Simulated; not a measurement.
# Dy2Gd, r2SCAN: a self-consistent calculation at fixed positions

Program: an electronic-structure code (development build), plane waves with its own PAW datasets. The cell is a known structure type with other elements put in, at an estimated volume. It was generated, and needn't be a real material.

## Input

Lengths are in Å, energies in eV and positions fractional. Keys for the starting density, mixing and convergence are left out.

```yaml
crystal:
  lattice:
    - [0.0, 3.98379153, 0.0]
    - [3.98379153, 0.0, 0.0]
    - [1.99189627, 1.99189627, -4.97681228]
  atoms:
    - { symbol: Dy, position: [0.327, 0.327, 0.346] }
    - { symbol: Dy, position: [0.673, 0.673, 0.654] }
    - { symbol: Gd, position: [0.0, 0.0, 0.0] }
kpoints:
  mp_grid: { grid: [5, 5, 4], shift: [0.0, 0.0, 0.5] }
magnetization:
  spin_polarized: false
scf:
  occupations: { method: gaussian, width: 0.0734 }
  lower_state_search: standard
hamiltonian:
  pseudopotentials: { kind: paw }
  xc: r2scan
basis:
  ecutwfc: 500
```

## Result

- Free energy: -30564.0147 eV per cell, -10188.0049 eV per atom (its zero depends on the PAW datasets)
- Energy extrapolated to zero smearing: -30563.9806 eV per cell
- Valence electrons: 58
- k-points at the start of the run: 50 (the crystal's symmetry wasn't imposed)
- Spin: not polarised

Electrons near each atom are the smooth valence density's integral over a sphere (radii in Å: Dy 1.40, Gd 1.40). The spheres may overlap, only waves up to 11 Å⁻¹ are summed, and the values aren't ionic charges.

| Atom | Electrons |
|---|---|
| Dy 1 | 18.02 |
| Dy 2 | 18.02 |
| Gd 3 | 16.03 |

Long-wave Fourier components of the smooth valence density, as its integral over the cell times exp(-iG·r), in electrons:

| h k l | d, Å | Re | Im |
|---|---|---|---|
| 0 0 1 | 4.977 | -4.30 | 0.00 |
| 0 1 1 | 3.699 | -1.06 | 0.00 |
| 1 0 1 | 3.699 | -1.06 | 0.00 |
| 0 1 0 | 3.699 | -1.07 | 0.00 |
| 1 0 0 | 3.699 | -1.07 | 0.01 |
| 1 -1 0 | 2.817 | 33.9 | 0.00 |
| 1 1 1 | 2.817 | 33.9 | 0.00 |
| 0 1 2 | 2.550 | 31.0 | 0.00 |
| 1 0 2 | 2.550 | 31.0 | 0.00 |
| 0 1 -1 | 2.550 | 31.0 | 0.00 |
| 1 0 -1 | 2.550 | 31.0 | 0.00 |
| 0 0 2 | 2.488 | 1.04 | 0.00 |
| 1 1 2 | 2.451 | -3.52 | 0.00 |
| 1 -1 1 | 2.451 | -3.52 | 0.00 |

This state isn't known to be the ground state.
